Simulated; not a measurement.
# Pt6Yb2, PBE: a self-consistent calculation at fixed positions

Program: an electronic-structure code (development build), plane waves with its own PAW datasets. The cell matches entry 1538195 of the Crystallography Open Database, at 1.009 times its volume per atom.

## Input

Lengths are in Å, energies in eV and positions fractional. Keys for the starting density, mixing and convergence are left out.

```yaml
crystal:
  lattice:
    - [4.05197553, 4.05197553, 0.0]
    - [4.05197553, -4.05197553, 0.0]
    - [0.0, 0.0, 4.05197553]
  atoms:
    - { symbol: Pt, position: [0.25, 0.75, 0.5] }
    - { symbol: Pt, position: [0.75, 0.25, 0.5] }
    - { symbol: Pt, position: [0.25, 0.25, 0.5] }
    - { symbol: Pt, position: [0.75, 0.75, 0.5] }
    - { symbol: Pt, position: [0.0, 0.5, 0.0] }
    - { symbol: Pt, position: [0.5, 0.0, 0.0] }
    - { symbol: Yb, position: [0.0, 0.0, 0.0] }
    - { symbol: Yb, position: [0.5, 0.5, 0.0] }
kpoints:
  mp_grid: { grid: [3, 3, 5], shift: [0.0, 0.0, 0.0] }
magnetization:
  spin_polarized: true
scf:
  occupations: { method: fermi_dirac, width: 0.0133 }
hamiltonian:
  pseudopotentials: { kind: paw }
  xc: pbe
basis:
  ecutwfc: 420
```

## Result

- Free energy: -102734.0685 eV per cell, -12841.7586 eV per atom (its zero depends on the PAW datasets)
- Energy extrapolated to zero smearing: -102734.0595 eV per cell
- Valence electrons: 156
- k-points at the start of the run: 9
- Spin: collinear
- Total spin moment of the cell: about 1.4 μB

Electrons near each atom are the smooth valence density's integral over a sphere (radii in Å: Pt 1.40, Yb 1.40). The spheres may overlap, only waves up to 11 Å⁻¹ are summed, and the values aren't ionic charges. The spin moments are the program's own, from other spheres that don't overlap.

| Atom | Electrons | Spin moment, μB |
|---|---|---|
| Pt 1 | 17.03 | 0.05 |
| Pt 2 | 17.03 | 0.05 |
| Pt 3 | 17.03 | 0.05 |
| Pt 4 | 17.03 | 0.05 |
| Pt 5 | 17.04 | 0.06 |
| Pt 6 | 17.04 | 0.06 |
| Yb 7 | 22.36 | 0.54 |
| Yb 8 | 22.36 | 0.54 |

Long-wave Fourier components of the smooth valence density, as its integral over the cell times exp(-iG·r), in electrons:

| h k l | d, Å | Re | Im |
|---|---|---|---|
| 0 0 1 | 4.052 | 11.1 | 0.00 |
| 1 1 0 | 4.052 | 11.1 | 0.00 |
| 1 -1 0 | 4.052 | 11.1 | 0.00 |
| 0 2 0 | 2.865 | 11.1 | 0.00 |
| 1 1 1 | 2.865 | 11.1 | 0.00 |
| 1 1 -1 | 2.865 | 11.1 | 0.00 |
| 1 -1 1 | 2.865 | 11.1 | 0.00 |
| 1 -1 -1 | 2.865 | 11.1 | 0.00 |
| 2 0 0 | 2.865 | 11.1 | 0.00 |
| 0 2 1 | 2.339 | 76.2 | 0.00 |
| 0 2 -1 | 2.339 | 76.2 | 0.00 |
| 2 0 1 | 2.339 | 76.2 | 0.00 |
| 2 0 -1 | 2.339 | 76.2 | 0.00 |
| 0 0 2 | 2.026 | 63.0 | 0.00 |

This state isn't known to be the ground state.
